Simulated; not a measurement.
# InTm2NiO5, PBEsol: a self-consistent calculation at fixed positions

Program: an electronic-structure code (development build), plane waves with its own PAW datasets. The cell is a known structure type with other elements put in, at an estimated volume. It was generated, and needn't be a real material.

## Input

Lengths are in Å, energies in eV and positions fractional. Keys for the starting density, mixing and convergence are left out.

```yaml
crystal:
  lattice:
    - [0.0, 5.494979, 0.0]
    - [3.602826, 0.0, 0.0]
    - [1.801413, 2.74749, -5.400281]
  atoms:
    - { symbol: In, position: [0.5, 0.0, 0.0] }
    - { symbol: Tm, position: [0.2032, 0.2032, 0.5936] }
    - { symbol: Tm, position: [0.7968, 0.7968, 0.4064] }
    - { symbol: Ni, position: [0.0, 0.5, 0.0] }
    - { symbol: O, position: [0.3903, 0.65, 0.7] }
    - { symbol: O, position: [0.9097, 0.65, 0.7] }
    - { symbol: O, position: [0.6097, 0.35, 0.3] }
    - { symbol: O, position: [0.0903, 0.35, 0.3] }
    - { symbol: O, position: [0.0, 0.0, 0.0] }
kpoints:
  mp_grid: { grid: [4, 5, 4], shift: [0.0, 0.0, 0.0] }
magnetization:
  spin_polarized: false
scf:
  occupations: { method: gaussian, width: 0.012 }
  lower_state_search: "off"
hamiltonian:
  pseudopotentials: { kind: paw }
  xc: pbesol
basis:
  ecutwfc: 420
```

## Result

- Free energy: -39729.4848 eV per cell, -4414.3872 eV per atom (its zero depends on the PAW datasets)
- Energy extrapolated to zero smearing: -39729.4832 eV per cell
- Valence electrons: 107
- k-points at the start of the run: 27
- Spin: not polarised

Electrons near each atom are the smooth valence density's integral over a sphere (radii in Å: In 1.40, Tm 1.40, Ni 1.38, O 0.95). The spheres may overlap, only waves up to 11 Å⁻¹ are summed, and the values aren't ionic charges.

| Atom | Electrons |
|---|---|
| In 1 | 11.24 |
| Tm 2 | 21.28 |
| Tm 3 | 21.28 |
| Ni 4 | 18.59 |
| O 5 | 5.65 |
| O 6 | 5.65 |
| O 7 | 5.65 |
| O 8 | 5.65 |
| O 9 | 5.82 |

Long-wave Fourier components of the smooth valence density, as its integral over the cell times exp(-iG·r), in electrons:

| h k l | d, Å | Re | Im |
|---|---|---|---|
| 0 0 1 | 5.400 | -7.66 | 0.00 |
| 1 0 0 | 4.898 | 23.1 | 0.00 |
| 1 0 1 | 4.898 | 23.1 | 0.00 |
| 0 1 0 | 3.418 | -2.70 | 0.00 |
| 0 1 1 | 3.418 | -2.70 | 0.00 |
| 1 1 1 | 3.013 | 14.0 | 0.00 |
| 1 -1 0 | 3.013 | 14.0 | 0.00 |
| 1 0 2 | 3.011 | -15.0 | 0.00 |
| 1 0 -1 | 3.011 | -15.0 | 0.00 |
| 2 0 1 | 2.748 | 37.1 | 0.00 |
| 0 0 2 | 2.700 | 21.6 | 0.00 |
| 1 1 2 | 2.631 | -39.0 | 0.00 |
| 1 -1 1 | 2.631 | -39.0 | 0.00 |
| 1 1 0 | 2.631 | -39.0 | 0.00 |

This state isn't known to be the ground state.
